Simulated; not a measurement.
# Al2Te4Cd, PBE: a self-consistent calculation at fixed positions

Program: an electronic-structure code (development build), plane waves with its own PAW datasets. The cell is a known structure type with other elements put in, then strained and with its atoms displaced. It was generated, and needn't be a real material.

## Input

Lengths are in Å, energies in eV and positions fractional. Keys for the starting density, mixing and convergence are left out.

```yaml
crystal:
  lattice:
    - [-0.012303, 5.797633, 0.005189]
    - [5.765803, -0.012303, 0.000981]
    - [2.87576, 2.887433, -5.820535]
  atoms:
    - { symbol: Al, position: [0.733705, 0.232072, 0.518681] }
    - { symbol: Te, position: [0.360681, 0.304723, 0.753104] }
    - { symbol: Te, position: [0.679916, 0.146008, 0.222636] }
    - { symbol: Te, position: [0.886133, 0.890231, 0.727676] }
    - { symbol: Te, position: [0.113978, 0.621964, 0.291169] }
    - { symbol: Cd, position: [0.97617, 0.027452, 0.994148] }
    - { symbol: Al, position: [0.524404, 0.493875, 0.002033] }
kpoints:
  mp_grid: { grid: [4, 4, 3], shift: [0.0, 0.0, 0.5] }
magnetization:
  spin_polarized: false
scf:
  occupations: { method: fermi_dirac }
  lower_state_search: "off"
hamiltonian:
  pseudopotentials: { kind: paw }
  xc: pbe
basis:
  ecutwfc: 420
```

## Result

- Free energy: -37246.0312 eV per cell, -5320.8616 eV per atom (its zero depends on the PAW datasets)
- Energy extrapolated to zero smearing: -37246.0310 eV per cell
- Valence electrons: 90
- k-points at the start of the run: 26
- Spin: not polarised

Electrons near each atom are the smooth valence density's integral over a sphere (radii in Å: Al 1.40, Te 1.40, Cd 1.40). The spheres may overlap, only waves up to 11 Å⁻¹ are summed, and the values aren't ionic charges.

| Atom | Electrons |
|---|---|
| Al 1 | 2.69 |
| Te 2 | 14.58 |
| Te 3 | 14.73 |
| Te 4 | 14.43 |
| Te 5 | 14.21 |
| Cd 6 | 19.65 |
| Al 7 | 2.12 |

Long-wave Fourier components of the smooth valence density, as the integral over the cell of the density times exp(-iG·r), in electrons:

| h k l | d, Å | Re | Im |
|---|---|---|---|
| 0 0 1 | 5.824 | 14.8 | 1.34 |
| 1 0 0 | 5.194 | 20.9 | 6.19 |
| 1 0 1 | 5.186 | 15.1 | 1.97 |
| 0 1 0 | 5.168 | 19.6 | -9.92 |
| 0 1 1 | 5.167 | 20.3 | 0.65 |
| 1 -1 0 | 4.097 | 14.3 | 2.97 |
| 1 1 1 | 4.080 | 16.4 | -11.0 |
| 1 -1 -1 | 3.352 | 9.95 | -35.5 |
| 1 -1 1 | 3.349 | 19.4 | 45.0 |
| 1 1 0 | 3.344 | 16.0 | 38.2 |
| 1 1 2 | 3.339 | 16.3 | -38.4 |
| 1 0 -1 | 3.229 | 5.96 | 5.36 |
| 1 0 2 | 3.223 | 18.3 | 5.16 |
| 0 1 -1 | 3.221 | 12.8 | -11.9 |

This state isn't known to be the ground state.
